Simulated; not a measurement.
# Pd2SnGd, PBE: a self-consistent calculation at fixed positions

Program: an electronic-structure code (development build), plane waves with its own PAW datasets. The cell is a known structure type with other elements put in, at an estimated volume. It was generated, and needn't be a real material.

## Input

Lengths are in Å, energies in eV and positions fractional. Keys for the starting density, mixing and convergence are left out.

```yaml
crystal:
  lattice:
    - [0.0, 3.432484, 3.432484]
    - [3.432484, 0.0, 3.432484]
    - [3.432484, 3.432484, 0.0]
  atoms:
    - { symbol: Pd, position: [0.25, 0.25, 0.25] }
    - { symbol: Pd, position: [0.75, 0.75, 0.75] }
    - { symbol: Sn, position: [0.5, 0.5, 0.5] }
    - { symbol: Gd, position: [0.0, 0.0, 0.0] }
kpoints:
  mp_grid: { grid: [5, 5, 5], shift: [0.0, 0.0, 0.0] }
magnetization:
  spin_polarized: false
scf:
  occupations: { method: cold, width: 0.0821 }
  lower_state_search: "off"
hamiltonian:
  pseudopotentials: { kind: paw }
  xc: pbe
basis:
  ecutwfc: 420
```

## Result

- Free energy: -29297.7317 eV per cell, -7324.4329 eV per atom (its zero depends on the PAW datasets)
- Energy extrapolated to zero smearing: -29297.7324 eV per cell
- Valence electrons: 68
- k-points at the start of the run: 10
- Spin: not polarised

Electrons near each atom are the smooth valence density's integral over a sphere (radii in Å: Pd 1.40, Sn 1.40, Gd 1.40). The spheres may overlap, only waves up to 11 Å⁻¹ are summed, and the values aren't ionic charges.

| Atom | Electrons |
|---|---|
| Pd 1 | 17.25 |
| Pd 2 | 17.25 |
| Sn 3 | 12.24 |
| Gd 4 | 15.91 |

Long-wave Fourier components of the smooth valence density, as the integral over the cell of the density times exp(-iG·r), in electrons:

| h k l | d, Å | Re | Im |
|---|---|---|---|
| 0 0 1 | 3.963 | 2.85 | 0.00 |
| 0 1 0 | 3.963 | 2.85 | 0.00 |
| 1 0 0 | 3.963 | 2.85 | 0.00 |
| 1 1 1 | 3.963 | 2.85 | 0.00 |
| 0 1 1 | 3.433 | -4.95 | 0.00 |
| 1 0 1 | 3.433 | -4.95 | 0.00 |
| 1 1 0 | 3.433 | -4.95 | 0.00 |
| 0 1 -1 | 2.427 | 34.1 | 0.00 |
| 1 0 -1 | 2.427 | 34.1 | 0.00 |
| 1 1 2 | 2.427 | 34.1 | 0.00 |
| 1 2 1 | 2.427 | 34.1 | 0.00 |
| 1 -1 0 | 2.427 | 34.1 | 0.00 |
| 2 1 1 | 2.427 | 34.1 | 0.00 |
| 0 1 2 | 2.070 | 1.51 | 0.00 |

A later search on this cell and these settings reached a state 18 meV per atom lower, so the state above isn't the ground state. Spin polarisation was switched off, and a magnetic state may lie much lower.
